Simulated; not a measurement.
# P2Fe2Se6, a composed functional: a self-consistent calculation at fixed positions

Program: an electronic-structure code (development build), plane waves with its own PAW datasets. The cell is strained, with displaced atoms. It was generated, and needn't be a real material.

## Input

Lengths are in Å, energies in eV and positions fractional. Keys for the starting density, mixing and convergence are left out.

```yaml
crystal:
  lattice:
    - [6.467506, -0.256637, 0.072669]
    - [-3.456007, 5.460401, -0.024592]
    - [-3.231283, 1.919963, 6.500539]
  atoms:
    - { symbol: P, position: [0.532148, 0.419364, 0.665741] }
    - { symbol: Fe, position: [0.844233, 0.147311, 0.501207] }
    - { symbol: Fe, position: [0.168967, 0.842312, 0.482091] }
    - { symbol: Se, position: [0.576774, 0.052535, 0.737185] }
    - { symbol: Se, position: [0.944323, 0.777021, 0.721485] }
    - { symbol: Se, position: [0.245052, 0.399493, 0.773418] }
    - { symbol: P, position: [0.428408, 0.566398, 0.340183] }
    - { symbol: Se, position: [0.416743, 0.91951, 0.252607] }
    - { symbol: Se, position: [0.051968, 0.276035, 0.21555] }
    - { symbol: Se, position: [0.735799, 0.575742, 0.292075] }
kpoints:
  mp_grid: { grid: [4, 4, 3], shift: [0.5, 0.0, 0.5] }
magnetization:
  spin_polarized: false
scf:
  occupations: { method: gaussian, width: 0.2498 }
  lower_state_search: "off"
hamiltonian:
  pseudopotentials: { kind: paw }
  xc: { exchange: r2scan, correlation: pbesol }
basis:
  ecutwfc: 500
```

## Result

- Free energy: -43407.0588 eV per cell, -4340.7059 eV per atom (its zero depends on the PAW datasets)
- Energy extrapolated to zero smearing: -43407.0581 eV per cell
- Valence electrons: 138
- k-points at the start of the run: 24
- Spin: not polarised

Electrons near each atom are the smooth valence density's integral over a sphere (radii in Å: P 1.39, Fe 1.40, Se 1.40). The spheres may overlap, only waves up to 11 Å⁻¹ are summed, and the values aren't ionic charges.

| Atom | Electrons |
|---|---|
| P 1 | 4.86 |
| Fe 2 | 15.35 |
| Fe 3 | 15.36 |
| Se 4 | 15.01 |
| Se 5 | 15.06 |
| Se 6 | 15.01 |
| P 7 | 5.42 |
| Se 8 | 15.23 |
| Se 9 | 15.12 |
| Se 10 | 15.24 |

Long-wave Fourier components of the smooth valence density, as its integral over the cell times exp(-iG·r), in electrons:

| h k l | d, Å | Re | Im |
|---|---|---|---|
| 0 0 1 | 6.532 | -35.9 | -1.09 |
| 1 -1 -1 | 5.470 | 5.49 | 2.06 |
| 1 0 0 | 5.169 | 9.43 | -1.61 |
| 0 1 0 | 5.126 | 11.9 | 0.71 |
| 1 -1 0 | 4.981 | -9.42 | 4.35 |
| 0 1 1 | 4.686 | -11.0 | -2.64 |
| 1 0 -1 | 4.637 | -10.6 | -7.03 |
| 1 -1 -2 | 3.690 | -10.5 | -4.81 |
| 1 0 1 | 3.646 | -7.37 | -5.71 |
| 0 1 -1 | 3.593 | -14.4 | -12.1 |
| 0 0 2 | 3.266 | -42.5 | 1.32 |
| 1 -1 1 | 3.261 | 9.01 | 12.1 |
| 2 -1 -1 | 3.225 | -17.6 | -5.39 |
| 1 -2 -1 | 3.220 | 4.39 | -4.44 |

This state isn't known to be the ground state.
